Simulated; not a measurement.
# Bi2O6Rh, r2SCAN: a self-consistent calculation at fixed positions

Program: an electronic-structure code (development build), plane waves with its own PAW datasets. The cell is a known structure type with other elements put in, at an estimated volume. It was generated, and needn't be a real material.

## Input

Lengths are in Å, energies in eV and positions fractional. Keys for the starting density, mixing and convergence are left out.

```yaml
crystal:
  lattice:
    - [2.564901, 4.442536, 0.0]
    - [-2.564901, 4.442536, 0.0]
    - [0.0, 0.0, 5.204357]
  atoms:
    - { symbol: Bi, position: [0.6667, 0.6666, 0.5] }
    - { symbol: O, position: [0.38, 0.62, 0.29] }
    - { symbol: O, position: [0.0, 0.38, 0.29] }
    - { symbol: O, position: [0.62, 0.0, 0.29] }
    - { symbol: O, position: [0.0, 0.62, 0.71] }
    - { symbol: O, position: [0.62, 0.38, 0.71] }
    - { symbol: O, position: [0.38, 0.0, 0.71] }
    - { symbol: Rh, position: [0.0, 0.0, 0.0] }
    - { symbol: Bi, position: [0.3333, 0.3334, 0.5] }
kpoints:
  mp_grid: { grid: [4, 4, 4], shift: [0.0, 0.0, 0.5] }
magnetization:
  spin_polarized: false
scf:
  occupations: { method: methfessel_paxton, width: 0.029 }
  lower_state_search: "off"
hamiltonian:
  pseudopotentials: { kind: paw }
  xc: r2scan
basis:
  ecutwfc: 500
```

## Result

- Free energy: -34633.4266 eV per cell, -3848.1585 eV per atom (its zero depends on the PAW datasets)
- Energy extrapolated to zero smearing: -34633.4264 eV per cell
- Valence electrons: 83
- k-points at the start of the run: 20
- Spin: not polarised

Electrons near each atom are the smooth valence density's integral over a sphere (radii in Å: Bi 1.40, O 0.95, Rh 1.40). The spheres may overlap, only waves up to 11 Å⁻¹ are summed, and the values aren't ionic charges.

| Atom | Electrons |
|---|---|
| Bi 1 | 14.21 |
| O 2 | 5.86 |
| O 3 | 5.86 |
| O 4 | 5.86 |
| O 5 | 5.86 |
| O 6 | 5.86 |
| O 7 | 5.86 |
| Rh 8 | 15.45 |
| Bi 9 | 14.21 |

Long-wave Fourier components of the smooth valence density, as its integral over the cell times exp(-iG·r), in electrons:

| h k l | d, Å | Re | Im |
|---|---|---|---|
| 0 0 1 | 5.204 | -16.9 | 0.00 |
| 0 1 0 | 4.442 | -2.08 | 0.00 |
| 1 0 0 | 4.442 | -2.07 | 0.00 |
| 1 1 0 | 4.442 | -2.07 | 0.00 |
| 0 1 1 | 3.379 | 21.3 | 0.00 |
| 0 1 -1 | 3.379 | 21.3 | 0.00 |
| 1 0 1 | 3.379 | 21.3 | 0.00 |
| 1 0 -1 | 3.379 | 21.3 | 0.00 |
| 1 1 1 | 3.379 | 21.3 | 0.00 |
| 1 1 -1 | 3.379 | 21.3 | 0.00 |
| 0 0 2 | 2.602 | 1.50 | 0.00 |
| 1 -1 0 | 2.565 | 11.0 | 0.00 |
| 1 2 0 | 2.565 | 11.0 | 0.00 |
| 2 1 0 | 2.565 | 11.0 | 0.00 |

This state isn't known to be the ground state.
